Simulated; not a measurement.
# Cu2S4, r2SCANh: a self-consistent calculation at fixed positions

Program: an electronic-structure code (development build), plane waves with its own PAW datasets. The cell is a crystal's, with a point defect. It was generated, and needn't be a real material.

## Input

Lengths are in Å, energies in eV and positions fractional. Keys for the starting density, mixing and convergence are left out.

```yaml
crystal:
  lattice:
    - [0.050701, 5.620911, 0.163646]
    - [5.37505, 0.050701, -0.104563]
    - [2.809565, 2.684482, -5.054259]
  atoms:
    - { symbol: Cu, position: [0.007425, 0.509339, 0.991389] }
    - { symbol: Cu, position: [0.503041, 0.994449, 0.999467] }
    - { symbol: S, position: [0.35826, 0.353777, 0.773312] }
    - { symbol: S, position: [0.640924, 0.127228, 0.223935] }
    - { symbol: S, position: [0.88254, 0.887772, 0.749999] }
    - { symbol: S, position: [0.115575, 0.644478, 0.249588] }
kpoints:
  mp_grid: { grid: [2, 2, 2], shift: [0, 0, 0] }
magnetization:
  spin_polarized: false
scf:
  occupations: { method: fermi_dirac }
hamiltonian:
  pseudopotentials: { kind: paw }
  xc: r2scanh
basis:
  ecutwfc: 500
```

## Result

The hybrid ran on the mesh above. Its free energy and density were then corrected to a 4×4×4 mesh, by adding the change that an r2SCAN run showed between the two meshes.

- Free energy: -16879.0334 eV per cell, -2813.1722 eV per atom (its zero depends on the PAW datasets)
- Valence electrons: 62
- k-points at the start of the run: 8
- Spin: not polarised

Electrons near each atom are the smooth valence density's integral over a sphere (radii in Å: Cu 1.40, S 1.32). The spheres may overlap, only waves up to 11 Å⁻¹ are summed, and the values aren't ionic charges.

| Atom | Electrons |
|---|---|
| Cu 1 | 18.61 |
| Cu 2 | 18.71 |
| S 3 | 5.06 |
| S 4 | 5.02 |
| S 5 | 5.04 |
| S 6 | 4.99 |

Long-wave Fourier components of the smooth valence density, as the integral over the cell of the density times exp(-iG·r), in electrons:

| h k l | d, Å | Re | Im |
|---|---|---|---|
| 0 0 1 | 5.074 | 35.4 | 0.99 |
| 1 0 0 | 5.040 | 0.99 | -0.44 |
| 0 1 1 | 4.826 | 1.02 | 0.11 |
| 1 0 1 | 4.793 | 0.01 | 0.42 |
| 0 1 0 | 4.672 | 1.00 | 1.24 |
| 1 1 1 | 3.920 | -31.8 | 0.62 |
| 1 -1 0 | 3.842 | -31.5 | 0.29 |
| 1 -1 -1 | 3.170 | -29.4 | -9.32 |
| 1 1 0 | 3.122 | -29.2 | 12.0 |
| 1 1 2 | 3.083 | -29.4 | -10.8 |
| 1 0 -1 | 2.977 | -0.98 | -1.10 |
| 1 -1 1 | 2.966 | -29.1 | 9.57 |
| 0 1 2 | 2.915 | -0.56 | -1.08 |
| 1 0 2 | 2.824 | 0.41 | 1.10 |

This state isn't known to be the ground state.
